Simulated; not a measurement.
# CdPtC6N6, PBE: a self-consistent calculation at fixed positions

Program: an electronic-structure code (development build), plane waves with its own PAW datasets. The cell is strained, with displaced atoms. It was generated, and needn't be a real material.

## Input

Lengths are in Å, energies in eV and positions fractional. Keys for the starting density, mixing and convergence are left out.

```yaml
crystal:
  lattice:
    - [0.001297, 5.39527678, 5.38699076]
    - [5.39014982, -0.00258144, 5.39086921]
    - [5.38786712, 5.39687253, -0.00029874]
  atoms:
    - { symbol: Cd, position: [0.50495012, 0.4952662, 0.50645576] }
    - { symbol: Pt, position: [0.99113921, 0.99882963, 0.00076209] }
    - { symbol: C, position: [0.18246397, 0.18446051, 0.81627314] }
    - { symbol: C, position: [0.82933291, 0.80976369, 0.18352722] }
    - { symbol: C, position: [0.82153274, 0.17801384, 0.18740501] }
    - { symbol: C, position: [0.19082825, 0.80549972, 0.81680712] }
    - { symbol: C, position: [0.18242682, 0.81021785, 0.18695382] }
    - { symbol: C, position: [0.82402202, 0.17795339, 0.8170081] }
    - { symbol: "N", position: [0.29540019, 0.27717489, 0.70785096] }
    - { symbol: "N", position: [0.72016349, 0.71643154, 0.28674306] }
    - { symbol: "N", position: [0.71316685, 0.28372134, 0.28163669] }
    - { symbol: "N", position: [0.29083818, 0.71799317, 0.70517212] }
    - { symbol: "N", position: [0.2851771, 0.7096722, 0.29076703] }
    - { symbol: "N", position: [0.71689981, 0.29010857, 0.71605498] }
kpoints:
  mp_grid: { grid: [3, 3, 3], shift: [0.5, 0.0, 0.5] }
magnetization:
  spin_polarized: false
scf:
  occupations: { method: methfessel_paxton, width: 0.1528 }
  lower_state_search: "off"
hamiltonian:
  pseudopotentials: { kind: paw }
  xc: pbe
basis:
  ecutwfc: 420
```

## Result

- Free energy: -24580.3862 eV per cell, -1755.7419 eV per atom (its zero depends on the PAW datasets)
- Energy extrapolated to zero smearing: -24580.3862 eV per cell
- Valence electrons: 92
- k-points at the start of the run: 14
- Spin: not polarised

Electrons near each atom are the smooth valence density's integral over a sphere (radii in Å: Cd 1.40, Pt 1.40, C 1.06, N 1.02). The spheres may overlap, only waves up to 11 Å⁻¹ are summed, and the values aren't ionic charges.

| Atom | Electrons |
|---|---|
| Cd 1 | 18.67 |
| Pt 2 | 18.07 |
| C 3 | 4.87 |
| C 4 | 5.09 |
| C 5 | 5.05 |
| C 6 | 5.01 |
| C 7 | 4.85 |
| C 8 | 4.95 |
| N 9 | 5.44 |
| N 10 | 5.49 |
| N 11 | 5.52 |
| N 12 | 5.54 |
| N 13 | 5.42 |
| N 14 | 5.41 |

Long-wave Fourier components of the smooth valence density, as its integral over the cell times exp(-iG·r), in electrons:

| h k l | d, Å | Re | Im |
|---|---|---|---|
| 0 1 0 | 6.229 | -0.03 | -0.15 |
| 0 0 1 | 6.226 | -0.54 | 0.48 |
| 1 1 1 | 6.225 | 1.00 | 1.64 |
| 1 0 0 | 6.223 | 0.19 | 1.31 |
| 1 0 1 | 5.397 | 50.8 | -0.69 |
| 1 1 0 | 5.389 | 50.7 | 1.21 |
| 0 1 1 | 5.388 | 50.6 | -0.18 |
| 0 1 -1 | 3.815 | 19.9 | 0.78 |
| 1 -1 0 | 3.814 | 19.9 | -0.51 |
| 1 1 2 | 3.813 | 19.7 | -0.66 |
| 2 1 1 | 3.812 | 20.0 | 1.16 |
| 1 2 1 | 3.812 | 19.3 | 0.28 |
| 1 0 -1 | 3.809 | 20.2 | 2.07 |
| 1 -1 1 | 3.255 | -1.92 | 1.85 |

This state isn't known to be the ground state.
